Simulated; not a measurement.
# H8N4Na4, r2SCAN: a self-consistent calculation at fixed positions

Program: an electronic-structure code (development build), plane waves with its own PAW datasets. The cell is strained, with displaced atoms. It was generated, and needn't be a real material.

## Input

Lengths are in Å, energies in eV and positions fractional. Keys for the starting density, mixing and convergence are left out.

```yaml
crystal:
  lattice:
    - [-4.539247, -0.00336, 4.075775]
    - [4.615185, -0.014255, 4.160079]
    - [0.031604, 5.300091, 4.106503]
  atoms:
    - { symbol: H, position: [0.32871, 0.399478, 0.885774] }
    - { symbol: H, position: [0.292709, 0.216279, 0.115153] }
    - { symbol: H, position: [0.596304, 0.674275, 0.11059] }
    - { symbol: H, position: [0.787074, 0.698155, 0.886316] }
    - { symbol: H, position: [0.420648, 0.835526, 0.613293] }
    - { symbol: H, position: [0.452817, 0.037345, 0.37347] }
    - { symbol: H, position: [0.162394, 0.588232, 0.384139] }
    - { symbol: H, position: [0.972827, 0.555352, 0.603907] }
    - { symbol: "N", position: [0.237235, 0.231867, 0.999883] }
    - { symbol: "N", position: [0.764391, 0.766604, 0.994103] }
    - { symbol: "N", position: [0.520408, 0.014974, 0.497422] }
    - { symbol: "N", position: [0.978084, 0.477996, 0.508757] }
    - { symbol: Na, position: [0.860993, 0.853482, 0.296787] }
    - { symbol: Na, position: [0.146535, 0.147097, 0.71288] }
    - { symbol: Na, position: [0.894238, 0.395805, 0.200782] }
    - { symbol: Na, position: [0.599945, 0.102059, 0.796168] }
kpoints:
  mp_grid: { grid: [4, 4, 4], shift: [0.5, 0.0, 0.0] }
magnetization:
  spin_polarized: false
scf:
  occupations: { method: fermi_dirac }
  lower_state_search: "off"
hamiltonian:
  pseudopotentials: { kind: paw }
  xc: r2scan
basis:
  ecutwfc: 500
```

## Result

- Free energy: -7626.5266 eV per cell, -476.6579 eV per atom (its zero depends on the PAW datasets)
- Energy extrapolated to zero smearing: -7626.5266 eV per cell
- Valence electrons: 64
- k-points at the start of the run: 32
- Spin: not polarised

Electrons near each atom are the smooth valence density's integral over a sphere (radii in Å: H 0.66, N 1.02, Na 1.40). The spheres may overlap, only waves up to 11 Å⁻¹ are summed, and the values aren't ionic charges.

| Atom | Electrons |
|---|---|
| H 1 | 1.17 |
| H 2 | 1.15 |
| H 3 | 1.18 |
| H 4 | 1.11 |
| H 5 | 1.03 |
| H 6 | 0.94 |
| H 7 | 0.98 |
| H 8 | 1.15 |
| N 9 | 5.45 |
| N 10 | 5.42 |
| N 11 | 5.25 |
| N 12 | 5.33 |
| Na 13 | 8.30 |
| Na 14 | 8.31 |
| Na 15 | 8.29 |
| Na 16 | 8.32 |

Long-wave Fourier components of the smooth valence density, as the integral over the cell of the density times exp(-iG·r), in electrons:

| h k l | d, Å | Re | Im |
|---|---|---|---|
| 0 1 0 | 5.351 | 9.47 | -9.37 |
| 0 1 1 | 5.329 | 9.24 | 8.34 |
| 0 0 1 | 5.309 | 0.62 | 0.46 |
| 1 0 0 | 5.271 | 9.29 | 9.26 |
| 1 0 1 | 5.264 | 8.93 | -9.36 |
| 1 -1 0 | 4.577 | 0.06 | -0.53 |
| 1 1 1 | 4.117 | -0.24 | -1.46 |
| 1 -1 1 | 3.470 | 11.4 | -0.05 |
| 1 -1 -1 | 3.462 | 12.0 | -0.35 |
| 1 1 0 | 3.260 | -25.0 | -0.16 |
| 1 1 2 | 3.247 | -25.9 | -0.10 |
| 0 2 1 | 3.089 | 9.74 | -0.52 |
| 0 1 -1 | 3.077 | -11.6 | -12.0 |
| 0 1 2 | 3.065 | -12.3 | 13.3 |

This state isn't known to be the ground state.
